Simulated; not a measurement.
# K2Se4Nb2, PBEsol with spin-orbit coupling: a self-consistent calculation at fixed positions

Program: an electronic-structure code (development build), plane waves with its own PAW datasets. The cell matches entry 1538427 of the Crystallography Open Database, at 1.044 times its volume per atom.

## Input

Lengths are in Å, energies in eV and positions fractional. Keys for the starting density, mixing and convergence are left out.

```yaml
crystal:
  lattice:
    - [3.529987, 0.0, 0.0]
    - [-1.764994, 3.05706, 0.0]
    - [0.0, 0.0, 17.284765]
  atoms:
    - { symbol: K, position: [0.0, 0.0, 0.0] }
    - { symbol: K, position: [0.0, 0.0, 0.5] }
    - { symbol: Se, position: [0.3333, 0.6667, 0.152] }
    - { symbol: Se, position: [0.6666, 0.3333, 0.652] }
    - { symbol: Se, position: [0.3333, 0.6667, 0.348] }
    - { symbol: Se, position: [0.6667, 0.3334, 0.848] }
    - { symbol: Nb, position: [0.0, 0.0, 0.25], spin: 1, spin_axis: [0.0, 0.0, 1.0] }
    - { symbol: Nb, position: [0.0, 0.0, 0.75], spin: 1, spin_axis: [0.0, 0.0, 1.0] }
kpoints:
  mp_grid: { grid: [6, 6, 1], shift: [0.0, 0.0, 0.0] }
magnetization:
  noncollinear: true
  spin_orbit: true
scf:
  occupations: { method: fermi_dirac }
hamiltonian:
  pseudopotentials: { kind: paw_fr }
  xc: pbesol
basis:
  ecutwfc: 420
```

## Result

- Free energy: -33730.4952 eV per cell, -4216.3119 eV per atom (its zero depends on the PAW datasets)
- Energy extrapolated to zero smearing: -33730.4868 eV per cell
- Valence electrons: 108
- k-points at the start of the run: 21
- Spin: spinor wavefunctions, with every site's spin moment under 0.01 μB

Electrons near each atom are the smooth valence density's integral over a sphere (radii in Å: K 1.40, Se 1.40, Nb 1.40). The spheres may overlap, only waves up to 11 Å⁻¹ are summed, and the values aren't ionic charges.

| Atom | Electrons |
|---|---|
| K 1 | 7.89 |
| K 2 | 7.89 |
| Se 3 | 15.14 |
| Se 4 | 15.14 |
| Se 5 | 15.14 |
| Se 6 | 15.14 |
| Nb 7 | 11.30 |
| Nb 8 | 11.30 |

Long-wave Fourier components of the smooth valence density, as its integral over the cell times exp(-iG·r), in electrons:

| h k l | d, Å | Re | Im |
|---|---|---|---|
| 0 0 2 | 8.642 | -27.8 | 0.00 |
| 0 0 4 | 4.321 | -9.81 | 0.00 |
| 0 1 0 | 3.057 | 1.98 | 0.00 |
| 1 0 0 | 3.057 | 1.98 | 0.00 |
| 1 -1 0 | 3.057 | 1.97 | -0.01 |
| 0 1 1 | 3.010 | 30.8 | 0.00 |
| 0 1 -1 | 3.010 | -30.8 | 0.01 |
| 1 0 1 | 3.010 | -30.8 | 0.00 |
| 1 0 -1 | 3.010 | 30.8 | 0.01 |
| 1 -1 1 | 3.010 | 30.8 | 0.01 |
| 1 -1 -1 | 3.010 | -30.8 | -0.01 |
| 0 1 2 | 2.882 | 3.92 | -0.01 |
| 0 1 -2 | 2.882 | 3.93 | 0.00 |
| 1 0 2 | 2.882 | 3.92 | 0.01 |

This state isn't known to be the ground state.
